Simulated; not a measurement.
# Zn2Se2, PBEsol: a self-consistent calculation at fixed positions

Program: an electronic-structure code (development build), plane waves with its own PAW datasets. The cell matches entry 9008879 of the Crystallography Open Database, at 0.992 times its volume per atom.

## Input

Lengths are in Å, energies in eV and positions fractional. Keys for the starting density, mixing and convergence are left out.

```yaml
crystal:
  lattice:
    - [1.984582, 3.437396, 0.0]
    - [-1.984582, 3.437396, 0.0]
    - [0.0, 0.0, 6.512221]
  atoms:
    - { symbol: Zn, position: [0.33333, 0.33334, 0.0] }
    - { symbol: Zn, position: [0.66666, 0.66667, 0.5] }
    - { symbol: Se, position: [0.33333, 0.33334, 0.385] }
    - { symbol: Se, position: [0.66666, 0.66667, 0.885] }
kpoints:
  mp_grid: { grid: [5, 5, 3], shift: [0.0, 0.0, 0.0] }
magnetization:
  spin_polarized: false
scf:
  occupations: { method: gaussian, width: 0.053 }
  lower_state_search: "off"
hamiltonian:
  pseudopotentials: { kind: paw }
  xc: pbesol
basis:
  ecutwfc: 420
```

## Result

- Free energy: -17412.8414 eV per cell, -4353.2103 eV per atom (its zero depends on the PAW datasets)
- Energy extrapolated to zero smearing: -17412.8414 eV per cell
- Valence electrons: 56
- k-points at the start of the run: 10
- Spin: not polarised

Electrons near each atom are the smooth valence density's integral over a sphere (radii in Å: Zn 1.40, Se 1.40). The spheres may overlap, only waves up to 11 Å⁻¹ are summed, and the values aren't ionic charges.

| Atom | Electrons |
|---|---|
| Zn 1 | 11.36 |
| Zn 2 | 11.36 |
| Se 3 | 15.14 |
| Se 4 | 15.14 |

Long-wave Fourier components of the smooth valence density, as its integral over the cell times exp(-iG·r), in electrons:

| h k l | d, Å | Re | Im |
|---|---|---|---|
| 1 0 0 | 3.437 | -20.8 | 0.00 |
| 0 1 0 | 3.437 | -20.8 | 0.00 |
| 1 1 0 | 3.437 | -20.8 | 0.00 |
| 0 0 2 | 3.256 | 20.4 | 22.7 |
| 1 0 1 | 3.040 | -12.6 | -0.38 |
| 1 0 -1 | 3.040 | 12.6 | -0.38 |
| 0 1 1 | 3.040 | -12.6 | -0.38 |
| 0 1 -1 | 3.040 | 12.6 | -0.38 |
| 1 1 1 | 3.040 | 12.6 | 0.38 |
| 1 1 -1 | 3.040 | -12.6 | 0.38 |
| 0 1 2 | 2.364 | -8.40 | -9.02 |
| 0 1 -2 | 2.364 | -8.40 | 9.02 |
| 1 0 2 | 2.364 | -8.40 | -9.02 |
| 1 0 -2 | 2.364 | -8.40 | 9.02 |

This state isn't known to be the ground state.
